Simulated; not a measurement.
# BeCo, a composed functional: a self-consistent calculation at fixed positions

Program: an electronic-structure code (development build), plane waves with its own PAW datasets. The cell matches entry 9008806 of the Crystallography Open Database, at 0.984 times its volume per atom.

## Input

Lengths are in Å, energies in eV and positions fractional. Keys for the starting density, mixing and convergence are left out.

```yaml
crystal:
  lattice:
    - [2.592231, 0.0, 0.0]
    - [0.0, 2.592231, 0.0]
    - [0.0, 0.0, 2.592231]
  atoms:
    - { symbol: Be, position: [0.0, 0.0, 0.0], spin: 0.0 }
    - { symbol: Co, position: [0.5, 0.5, 0.5], spin: 3.0 }
kpoints:
  mp_grid: { grid: [4, 4, 4], shift: [0, 0, 0] }
magnetization:
  spin_polarized: true
scf:
  occupations: { method: fermi_dirac }
hamiltonian:
  pseudopotentials: { kind: paw }
  xc:
    exchange: pbe
    correlation: pbe
    exx: { coeff: 0.192, omega: 0.32 }
basis:
  ecutwfc: 420
```

## Result

The hybrid ran on the mesh above. Its free energy and density were then corrected to a 7×7×7 mesh, by adding the change that a PBE run showed between the two meshes.

- Free energy: -5217.5768 eV per cell, -2608.7884 eV per atom (its zero depends on the PAW datasets)
- Valence electrons: 19
- k-points at the start of the run: 10
- Spin: collinear
- Total spin moment of the cell: about 0.1 μB

Electrons near each atom are the smooth valence density's integral over a sphere (radii in Å: Be 1.31, Co 1.39). The spheres may overlap, only waves up to 11 Å⁻¹ are summed, and the values aren't ionic charges. The spin moments are the program's own, from other spheres that don't overlap.

| Atom | Electrons | Spin moment, μB |
|---|---|---|
| Be 1 | 2.61 | -0.02 |
| Co 2 | 17.25 | 0.20 |

Long-wave Fourier components of the smooth valence density, as its integral over the cell times exp(-iG·r), in electrons:

| h k l | d, Å | Re | Im |
|---|---|---|---|
| 0 0 1 | 2.592 | -11.2 | 0.00 |
| 0 1 0 | 2.592 | -11.2 | 0.00 |
| 1 0 0 | 2.592 | -11.2 | 0.00 |
| 0 1 1 | 1.833 | 8.79 | 0.00 |
| 0 1 -1 | 1.833 | 8.79 | 0.00 |
| 1 0 1 | 1.833 | 8.79 | 0.00 |
| 1 0 -1 | 1.833 | 8.79 | 0.00 |
| 1 1 0 | 1.833 | 8.79 | 0.00 |
| 1 -1 0 | 1.833 | 8.79 | 0.00 |
| 1 1 1 | 1.497 | -7.14 | 0.00 |
| 1 1 -1 | 1.497 | -7.14 | 0.00 |
| 1 -1 1 | 1.497 | -7.14 | 0.00 |
| 1 -1 -1 | 1.497 | -7.14 | 0.00 |
| 0 0 2 | 1.296 | 5.69 | 0.00 |

This state isn't known to be the ground state.
